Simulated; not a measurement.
# PtCdC6N6, a composed functional: a self-consistent calculation at fixed positions

Program: an electronic-structure code (development build), plane waves with its own PAW datasets. The cell is strained, with displaced atoms. It was generated, and needn't be a real material.

## Input

Lengths are in Å, energies in eV and positions fractional. Keys for the starting density, mixing and convergence are left out.

```yaml
crystal:
  lattice:
    - [0.01381682, 5.3891333, 5.35665042]
    - [5.52929785, -0.1137083, 5.48417555]
    - [5.335127, 5.32248757, 0.08046255]
  atoms:
    - { symbol: Pt, position: [0.00442748, 0.98769858, 0.99783304] }
    - { symbol: Cd, position: [0.5013043, 0.50264367, 0.49733504] }
    - { symbol: C, position: [0.81870899, 0.19253942, 0.17456804] }
    - { symbol: C, position: [0.18264275, 0.81475273, 0.18949301] }
    - { symbol: C, position: [0.17949773, 0.82902257, 0.80740899] }
    - { symbol: C, position: [0.80805165, 0.18134157, 0.82702969] }
    - { symbol: C, position: [0.19675843, 0.18498223, 0.82318729] }
    - { symbol: C, position: [0.81468225, 0.82053374, 0.18664804] }
    - { symbol: "N", position: [0.71535642, 0.27260931, 0.29575599] }
    - { symbol: "N", position: [0.27418404, 0.71756697, 0.28651566] }
    - { symbol: "N", position: [0.27994254, 0.71630249, 0.71093098] }
    - { symbol: "N", position: [0.70065483, 0.28841593, 0.72705371] }
    - { symbol: "N", position: [0.28475738, 0.2840181, 0.7000991] }
    - { symbol: "N", position: [0.71236851, 0.70628623, 0.29064592] }
kpoints:
  mp_grid: { grid: [3, 3, 3], shift: [0.0, 0.5, 0.5] }
magnetization:
  spin_polarized: false
scf:
  occupations: { method: fermi_dirac }
  lower_state_search: "off"
hamiltonian:
  pseudopotentials: { kind: paw }
  xc: { exchange: { slater: 0.87, rpw86: 0.13 }, correlation: vwn5 }
basis:
  ecutwfc: 420
```

## Result

- Free energy: -24175.0259 eV per cell, -1726.7876 eV per atom (its zero depends on the PAW datasets)
- Energy extrapolated to zero smearing: -24175.0259 eV per cell
- Valence electrons: 92
- k-points at the start of the run: 14
- Spin: not polarised

Electrons near each atom are the smooth valence density's integral over a sphere (radii in Å: Pt 1.40, Cd 1.40, C 1.06, N 1.02). The spheres may overlap, only waves up to 11 Å⁻¹ are summed, and the values aren't ionic charges.

| Atom | Electrons |
|---|---|
| Pt 1 | 17.95 |
| Cd 2 | 18.68 |
| C 3 | 4.89 |
| C 4 | 5.28 |
| C 5 | 4.87 |
| C 6 | 4.83 |
| C 7 | 5.17 |
| C 8 | 4.71 |
| N 9 | 5.45 |
| N 10 | 5.67 |
| N 11 | 5.34 |
| N 12 | 5.38 |
| N 13 | 5.65 |
| N 14 | 5.28 |

Long-wave Fourier components of the smooth valence density, as its integral over the cell times exp(-iG·r), in electrons:

| h k l | d, Å | Re | Im |
|---|---|---|---|
| 0 1 0 | 6.409 | 0.40 | 1.22 |
| 1 1 1 | 6.233 | 0.00 | 0.64 |
| 1 0 0 | 6.211 | -0.21 | -0.55 |
| 0 0 1 | 6.110 | -0.46 | -0.10 |
| 0 1 1 | 5.420 | 50.8 | 0.72 |
| 1 0 1 | 5.410 | 50.6 | -0.01 |
| 1 1 0 | 5.377 | 50.6 | 1.10 |
| 1 -1 0 | 3.894 | 19.9 | -2.39 |
| 1 2 1 | 3.893 | 19.8 | 0.91 |
| 0 1 -1 | 3.829 | 20.2 | -0.37 |
| 2 1 1 | 3.799 | 19.2 | -0.31 |
| 1 1 2 | 3.767 | 19.6 | 1.44 |
| 1 0 -1 | 3.746 | 20.0 | 0.57 |
| 0 2 1 | 3.334 | -2.57 | 2.60 |

This state isn't known to be the ground state.
